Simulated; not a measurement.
# PBO4, PBE: a self-consistent calculation at fixed positions

Program: an electronic-structure code (development build), plane waves with its own PAW datasets. The cell matches entry 1010299 of the Crystallography Open Database, at 0.972 times its volume per atom.

## Input

Lengths are in Å, energies in eV and positions fractional. Keys for the starting density, mixing and convergence are left out.

```yaml
crystal:
  lattice:
    - [0.0, 4.290474, 0.0]
    - [4.290474, 0.0, 0.0]
    - [2.145237, 2.145237, -3.288175]
  atoms:
    - { symbol: P, position: [0.0, 0.0, 0.0] }
    - { symbol: B, position: [0.75, 0.25, 0.5] }
    - { symbol: O, position: [0.391, 0.269, 0.738] }
    - { symbol: O, position: [0.731, 0.129, 0.262] }
    - { symbol: O, position: [0.871, 0.993, 0.738] }
    - { symbol: O, position: [0.007, 0.609, 0.262] }
kpoints:
  mp_grid: { grid: [5, 5, 6], shift: [0.5, 0.5, 0.0] }
magnetization:
  spin_polarized: false
scf:
  occupations: { method: cold, width: 0.219 }
  lower_state_search: "off"
hamiltonian:
  pseudopotentials: { kind: paw }
  xc: pbe
basis:
  ecutwfc: 420
```

## Result

- Free energy: -3184.8983 eV per cell, -530.8164 eV per atom (its zero depends on the PAW datasets)
- Energy extrapolated to zero smearing: -3184.8983 eV per cell
- Valence electrons: 32
- k-points at the start of the run: 76
- Spin: not polarised

Electrons near each atom are the smooth valence density's integral over a sphere (radii in Å: P 1.39, B 1.15, O 0.95). The spheres may overlap, only waves up to 11 Å⁻¹ are summed, and the values aren't ionic charges.

| Atom | Electrons |
|---|---|
| P 1 | 9.92 |
| B 2 | 5.65 |
| O 3 | 6.09 |
| O 4 | 6.09 |
| O 5 | 6.09 |
| O 6 | 6.09 |

Long-wave Fourier components of the smooth valence density, as its integral over the cell times exp(-iG·r), in electrons:

| h k l | d, Å | Re | Im |
|---|---|---|---|
| 0 1 0 | 3.593 | 5.97 | -6.55 |
| 0 1 1 | 3.593 | 5.97 | 6.55 |
| 1 0 0 | 3.593 | 5.97 | 6.55 |
| 1 0 1 | 3.593 | 5.97 | -6.55 |
| 0 0 1 | 3.288 | -0.89 | 0.00 |
| 1 1 1 | 3.034 | -0.33 | 0.00 |
| 1 -1 0 | 3.034 | -0.33 | 0.00 |
| 1 1 0 | 2.230 | 1.28 | 10.7 |
| 1 1 2 | 2.230 | 1.28 | -10.7 |
| 1 -1 1 | 2.230 | 1.28 | 10.7 |
| 1 -1 -1 | 2.230 | 1.28 | -10.7 |
| 0 2 1 | 2.145 | -6.62 | 0.00 |
| 2 0 1 | 2.145 | -6.62 | 0.00 |
| 0 1 2 | 1.952 | -2.48 | 2.26 |

This state isn't known to be the ground state.
